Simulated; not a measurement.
# Cs2LiAlF6, r2SCAN: a self-consistent calculation at fixed positions

Program: an electronic-structure code (development build), plane waves with its own PAW datasets. The cell is a known structure type with other elements put in, then strained and with its atoms displaced. It was generated, and needn't be a real material.

## Input

Lengths are in Å, energies in eV and positions fractional. Keys for the starting density, mixing and convergence are left out.

```yaml
crystal:
  lattice:
    - [0.00987, 4.046911, 4.016107]
    - [4.008925, 0.006517, 4.01946]
    - [4.008696, 4.050035, 0.006746]
  atoms:
    - { symbol: Cs, position: [0.277616, 0.241196, 0.242527] }
    - { symbol: Cs, position: [0.757192, 0.753794, 0.758915] }
    - { symbol: Li, position: [0.510294, 0.493226, 0.476805] }
    - { symbol: Al, position: [0.979169, 0.000754, 0.977931] }
    - { symbol: F, position: [0.780849, 0.245953, 0.227748] }
    - { symbol: F, position: [0.219932, 0.777028, 0.232766] }
    - { symbol: F, position: [0.241628, 0.744673, 0.747896] }
    - { symbol: F, position: [0.778881, 0.224476, 0.777533] }
    - { symbol: F, position: [0.251673, 0.233731, 0.757953] }
    - { symbol: F, position: [0.805215, 0.760335, 0.232422] }
kpoints:
  mp_grid: { grid: [4, 4, 4], shift: [0.0, 0.0, 0.0] }
magnetization:
  spin_polarized: false
scf:
  occupations: { method: gaussian, width: 0.0499 }
  lower_state_search: "off"
hamiltonian:
  pseudopotentials: { kind: paw }
  xc: r2scan
basis:
  ecutwfc: 500
```

## Result

- Free energy: -16990.5596 eV per cell, -1699.0560 eV per atom (its zero depends on the PAW datasets)
- Energy extrapolated to zero smearing: -16990.5596 eV per cell
- Valence electrons: 66
- k-points at the start of the run: 36
- Spin: not polarised

Electrons near each atom are the smooth valence density's integral over a sphere (radii in Å: Cs 1.40, Li 1.40, Al 1.40, F 0.96). The spheres may overlap, only waves up to 11 Å⁻¹ are summed, and the values aren't ionic charges.

| Atom | Electrons |
|---|---|
| Cs 1 | 6.81 |
| Cs 2 | 6.81 |
| Li 3 | 2.95 |
| Al 4 | 4.44 |
| F 5 | 6.78 |
| F 6 | 6.78 |
| F 7 | 6.78 |
| F 8 | 6.87 |
| F 9 | 6.77 |
| F 10 | 6.84 |

Long-wave Fourier components of the smooth valence density, as its integral over the cell times exp(-iG·r), in electrons:

| h k l | d, Å | Re | Im |
|---|---|---|---|
| 1 1 1 | 4.652 | 2.11 | -0.45 |
| 0 1 0 | 4.642 | 2.60 | -0.07 |
| 0 0 1 | 4.642 | 3.25 | -0.17 |
| 1 0 0 | 4.637 | 4.36 | -0.21 |
| 1 0 1 | 4.045 | 6.33 | 0.12 |
| 1 1 0 | 4.014 | 6.34 | 2.39 |
| 0 1 1 | 4.004 | 5.91 | -0.75 |
| 2 1 1 | 2.851 | -1.96 | 2.19 |
| 1 1 2 | 2.849 | -3.02 | -1.51 |
| 0 1 -1 | 2.848 | -2.76 | -0.76 |
| 1 -1 0 | 2.842 | -2.92 | -1.89 |
| 1 2 1 | 2.838 | -3.01 | 0.04 |
| 1 0 -1 | 2.831 | -2.66 | 3.22 |
| 2 1 2 | 2.438 | -4.90 | -0.72 |

This state isn't known to be the ground state.
